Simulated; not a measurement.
# Au4CdYb, PBE: a self-consistent calculation at fixed positions

Program: an electronic-structure code (development build), plane waves with its own PAW datasets. The cell is a known structure type with other elements put in, then strained and with its atoms displaced. It was generated, and needn't be a real material.

## Input

Lengths are in Å, energies in eV and positions fractional. Keys for the starting density, mixing and convergence are left out.

```yaml
crystal:
  lattice:
    - [0.000155, 3.865224, 3.865697]
    - [3.865634, 9.2e-05, 3.865761]
    - [3.865399, 3.865052, 0.000327]
  atoms:
    - { symbol: Au, position: [0.387433, 0.40195, 0.332135] }
    - { symbol: Au, position: [0.890905, 0.356252, 0.396526] }
    - { symbol: Au, position: [0.350706, 0.405451, 0.865783] }
    - { symbol: Au, position: [0.331599, 0.904976, 0.349831] }
    - { symbol: Cd, position: [0.98549, 0.005321, 0.027304] }
    - { symbol: Yb, position: [0.706404, 0.766524, 0.757677] }
kpoints:
  mp_grid: { grid: [4, 4, 4], shift: [0.0, 0.0, 0.0] }
magnetization:
  spin_polarized: false
scf:
  occupations: { method: fermi_dirac }
  lower_state_search: "off"
hamiltonian:
  pseudopotentials: { kind: paw }
  xc: pbe
basis:
  ecutwfc: 420
```

## Result

- Free energy: -74648.4980 eV per cell, -12441.4163 eV per atom (its zero depends on the PAW datasets)
- Energy extrapolated to zero smearing: -74648.3821 eV per cell
- Valence electrons: 120
- k-points at the start of the run: 36
- Spin: not polarised

Electrons near each atom are the smooth valence density's integral over a sphere (radii in Å: Au 1.40, Cd 1.40, Yb 1.40). The spheres may overlap, only waves up to 11 Å⁻¹ are summed, and the values aren't ionic charges.

| Atom | Electrons |
|---|---|
| Au 1 | 18.02 |
| Au 2 | 18.05 |
| Au 3 | 18.00 |
| Au 4 | 18.08 |
| Cd 5 | 18.70 |
| Yb 6 | 22.03 |

Long-wave Fourier components of the smooth valence density, as its integral over the cell times exp(-iG·r), in electrons:

| h k l | d, Å | Re | Im |
|---|---|---|---|
| 1 1 1 | 4.464 | -3.53 | -1.74 |
| 0 1 0 | 4.463 | -3.24 | -1.50 |
| 1 0 0 | 4.463 | -5.10 | -5.11 |
| 0 0 1 | 4.463 | -1.15 | -6.34 |
| 1 1 0 | 3.866 | 2.58 | -2.66 |
| 0 1 1 | 3.865 | -6.69 | -0.26 |
| 1 0 1 | 3.865 | -11.6 | -6.27 |
| 1 2 1 | 2.733 | 27.8 | -2.41 |
| 2 1 1 | 2.733 | 25.5 | 15.7 |
| 1 0 -1 | 2.733 | 26.1 | 4.33 |
| 1 -1 0 | 2.733 | 27.5 | 9.40 |
| 1 1 2 | 2.733 | 26.7 | -4.82 |
| 0 1 -1 | 2.733 | 27.5 | 5.30 |
| 2 2 1 | 2.331 | 18.9 | 24.7 |

This state isn't known to be the ground state.
